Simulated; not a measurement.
# V4O6, PBE: a self-consistent calculation at fixed positions

Program: an electronic-structure code (development build), plane waves with its own PAW datasets. The cell is strained, with displaced atoms. It was generated, and needn't be a real material.

## Input

Lengths are in Å, energies in eV and positions fractional. Keys for the starting density, mixing and convergence are left out.

```yaml
crystal:
  lattice:
    - [5.43667582, -0.00216121, 0.00344683]
    - [3.20765671, 4.39479752, -0.00400232]
    - [3.21133702, 1.62492424, 4.07946066]
  atoms:
    - { symbol: V, position: [0.08954445, 0.11611546, 0.09132461] }
    - { symbol: V, position: [0.38019378, 0.38753094, 0.40645285] }
    - { symbol: V, position: [0.90696866, 0.90248759, 0.87928312] }
    - { symbol: V, position: [0.62738653, 0.57953955, 0.6006056] }
    - { symbol: O, position: [0.68719293, 0.82319184, 0.27314977] }
    - { symbol: O, position: [0.26470797, 0.66841457, 0.8203858] }
    - { symbol: O, position: [0.78507538, 0.24900151, 0.69581666] }
    - { symbol: O, position: [0.27829251, 0.21810106, 0.71874619] }
    - { symbol: O, position: [0.76974291, 0.28147345, 0.20767593] }
    - { symbol: O, position: [0.20686146, 0.76131807, 0.28321068] }
kpoints:
  mp_grid: { grid: [5, 5, 5], shift: [0.0, 0.0, 0.5] }
magnetization:
  spin_polarized: false
scf:
  occupations: { method: methfessel_paxton, width: 0.0128 }
  lower_state_search: "off"
hamiltonian:
  pseudopotentials: { kind: paw }
  xc: pbe
basis:
  ecutwfc: 420
```

## Result

- Free energy: -15023.3536 eV per cell, -1502.3354 eV per atom (its zero depends on the PAW datasets)
- Energy extrapolated to zero smearing: -15023.3536 eV per cell
- Valence electrons: 88
- k-points at the start of the run: 63
- Spin: not polarised

Electrons near each atom are the smooth valence density's integral over a sphere (radii in Å: V 1.40, O 0.95). The spheres may overlap, only waves up to 11 Å⁻¹ are summed, and the values aren't ionic charges.

| Atom | Electrons |
|---|---|
| V 1 | 18.15 |
| V 2 | 17.66 |
| V 3 | 16.66 |
| V 4 | 18.24 |
| O 5 | 6.36 |
| O 6 | 6.34 |
| O 7 | 6.97 |
| O 8 | 7.00 |
| O 9 | 6.79 |
| O 10 | 6.41 |

Long-wave Fourier components of the smooth valence density, as its integral over the cell times exp(-iG·r), in electrons:

| h k l | d, Å | Re | Im |
|---|---|---|---|
| 1 1 1 | 4.636 | 2.91 | 0.15 |
| 0 1 0 | 4.085 | -0.59 | -3.46 |
| 0 0 1 | 4.080 | -1.70 | 1.21 |
| 1 0 0 | 4.075 | 2.32 | 0.24 |
| 1 0 1 | 3.642 | 18.6 | -0.94 |
| 1 1 0 | 3.636 | 18.7 | 0.57 |
| 0 1 1 | 3.635 | 19.2 | -0.61 |
| 1 2 1 | 2.697 | -32.6 | -1.74 |
| 1 1 2 | 2.696 | -34.1 | -1.97 |
| 2 1 1 | 2.694 | -34.7 | -4.04 |
| 0 1 -1 | 2.467 | 19.5 | 3.04 |
| 1 -1 0 | 2.465 | 20.4 | 2.23 |
| 1 0 -1 | 2.460 | 21.4 | -1.88 |
| 2 1 2 | 2.332 | 3.49 | -2.18 |

This state isn't known to be the ground state.
